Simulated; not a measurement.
# W2Co2O8, r2SCAN: a self-consistent calculation at fixed positions

Program: an electronic-structure code (development build), plane waves with its own PAW datasets. The cell is a known structure type with other elements put in, at an estimated volume. It was generated, and needn't be a real material.

## Input

Lengths are in Å, energies in eV and positions fractional. Keys for the starting density, mixing and convergence are left out.

```yaml
crystal:
  lattice:
    - [4.63195818, 0.0, 0.0]
    - [0.70817161, 5.70994653, 0.0]
    - [-0.20060936, -0.11385065, 4.80499349]
  atoms:
    - { symbol: W, position: [0.02109, 0.17346, 0.25401] }
    - { symbol: W, position: [0.97891, 0.82654, 0.74599] }
    - { symbol: Co, position: [0.4956, 0.6596, 0.2456] }
    - { symbol: Co, position: [0.5044, 0.3404, 0.7544] }
    - { symbol: O, position: [0.251, 0.3543, 0.426] }
    - { symbol: O, position: [0.749, 0.6457, 0.574] }
    - { symbol: O, position: [0.217, 0.8825, 0.43] }
    - { symbol: O, position: [0.783, 0.1175, 0.57] }
    - { symbol: O, position: [0.734, 0.3803, 0.096] }
    - { symbol: O, position: [0.266, 0.6197, 0.904] }
    - { symbol: O, position: [0.783, 0.9075, 0.053] }
    - { symbol: O, position: [0.217, 0.0925, 0.947] }
kpoints:
  mp_grid: { grid: [4, 3, 4], shift: [0.5, 0.0, 0.5] }
magnetization:
  spin_polarized: false
scf:
  occupations: { method: fermi_dirac }
  lower_state_search: "off"
hamiltonian:
  pseudopotentials: { kind: paw }
  xc: r2scan
basis:
  ecutwfc: 500
```

## Result

- Free energy: -35606.4394 eV per cell, -2967.2033 eV per atom (its zero depends on the PAW datasets)
- Energy extrapolated to zero smearing: -35606.3471 eV per cell
- Valence electrons: 110
- k-points at the start of the run: 24
- Spin: not polarised

Electrons near each atom are the smooth valence density's integral over a sphere (radii in Å: W 1.40, Co 1.39, O 0.95). The spheres may overlap, only waves up to 11 Å⁻¹ are summed, and the values aren't ionic charges.

| Atom | Electrons |
|---|---|
| W 1 | 13.94 |
| W 2 | 13.94 |
| Co 3 | 16.94 |
| Co 4 | 16.94 |
| O 5 | 5.85 |
| O 6 | 5.85 |
| O 7 | 5.86 |
| O 8 | 5.86 |
| O 9 | 5.83 |
| O 10 | 5.83 |
| O 11 | 5.85 |
| O 12 | 5.85 |

Long-wave Fourier components of the smooth valence density, as the integral over the cell of the density times exp(-iG·r), in electrons:

| h k l | d, Å | Re | Im |
|---|---|---|---|
| 0 1 0 | 5.708 | -3.46 | 0.00 |
| 1 0 0 | 4.593 | -6.03 | 0.00 |
| 1 1 0 | 3.813 | 25.5 | 0.00 |
| 0 1 -1 | 3.720 | -4.87 | 0.00 |
| 0 1 1 | 3.634 | 4.99 | 0.00 |
| 1 0 -1 | 3.386 | 0.93 | 0.00 |
| 1 -1 0 | 3.383 | 26.4 | 0.00 |
| 1 0 1 | 3.258 | -4.35 | 0.00 |
| 1 1 -1 | 3.059 | 37.3 | 0.00 |
| 1 1 1 | 2.920 | -31.3 | 0.00 |
| 0 2 0 | 2.854 | -15.4 | 0.00 |
| 1 -1 -1 | 2.785 | -29.1 | 0.00 |
| 1 -1 1 | 2.748 | 27.7 | 0.00 |
| 1 2 0 | 2.569 | 2.19 | 0.00 |

This state isn't known to be the ground state. Spin polarisation was switched off, and a magnetic state may lie much lower.
